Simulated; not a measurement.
# CoSc3C3O, PBE: a self-consistent calculation at fixed positions

Program: an electronic-structure code (development build), plane waves with its own PAW datasets. The cell is a crystal's, with a point defect. It was generated, and needn't be a real material.

## Input

Lengths are in Å, energies in eV and positions fractional. Keys for the starting density, mixing and convergence are left out.

```yaml
crystal:
  lattice:
    - [0.062513, 4.339581, -0.051446]
    - [3.393573, 0.048559, 0.022118]
    - [1.688986, 2.264639, -5.918187]
  atoms:
    - { symbol: Co, position: [0.979144, 0.495912, 0.018307] }
    - { symbol: Sc, position: [0.50574, 0.006574, 0.999995] }
    - { symbol: Sc, position: [0.840155, 0.811495, 0.37047] }
    - { symbol: Sc, position: [0.188393, 0.194752, 0.629959] }
    - { symbol: C, position: [0.449459, 0.603959, 0.755849] }
    - { symbol: C, position: [0.80675, 0.662587, 0.736227] }
    - { symbol: C, position: [0.536973, 0.373447, 0.249851] }
    - { symbol: O, position: [0.194228, 0.376179, 0.257334] }
kpoints:
  mp_grid: { grid: [5, 6, 3], shift: [0.5, 0.0, 0.5] }
magnetization:
  spin_polarized: false
scf:
  occupations: { method: fermi_dirac }
  lower_state_search: "off"
hamiltonian:
  pseudopotentials: { kind: paw }
  xc: pbe
basis:
  ecutwfc: 420
```

## Result

- Free energy: -12856.2982 eV per cell, -1607.0373 eV per atom (its zero depends on the PAW datasets)
- Energy extrapolated to zero smearing: -12856.2515 eV per cell
- Valence electrons: 68
- k-points at the start of the run: 46
- Spin: not polarised

Electrons near each atom are the smooth valence density's integral over a sphere (radii in Å: Co 1.39, Sc 1.40, C 1.06, O 0.95). The spheres may overlap, only waves up to 11 Å⁻¹ are summed, and the values aren't ionic charges.

| Atom | Electrons |
|---|---|
| Co 1 | 17.31 |
| Sc 2 | 10.00 |
| Sc 3 | 9.96 |
| Sc 4 | 9.94 |
| C 5 | 4.02 |
| C 6 | 4.04 |
| C 7 | 4.13 |
| O 8 | 5.85 |

Long-wave Fourier components of the smooth valence density, as its integral over the cell times exp(-iG·r), in electrons:

| h k l | d, Å | Re | Im |
|---|---|---|---|
| 0 0 1 | 5.902 | 11.6 | -3.64 |
| 1 0 1 | 4.103 | 5.77 | -0.51 |
| 1 0 0 | 4.040 | 10.5 | -0.49 |
| 0 1 0 | 3.272 | -9.74 | -1.89 |
| 0 1 1 | 3.249 | -8.81 | 2.33 |
| 0 0 2 | 2.951 | 6.58 | -2.70 |
| 1 0 2 | 2.950 | -2.23 | 1.77 |
| 1 0 -1 | 2.880 | -1.41 | 4.85 |
| 1 1 1 | 2.710 | -1.88 | 0.41 |
| 1 -1 0 | 2.635 | -1.00 | -0.11 |
| 0 1 -1 | 2.587 | -8.93 | -3.24 |
| 0 1 2 | 2.552 | -9.08 | 3.45 |
| 1 1 2 | 2.467 | -22.1 | 0.52 |
| 1 1 0 | 2.459 | -25.2 | 1.13 |

This state isn't known to be the ground state.
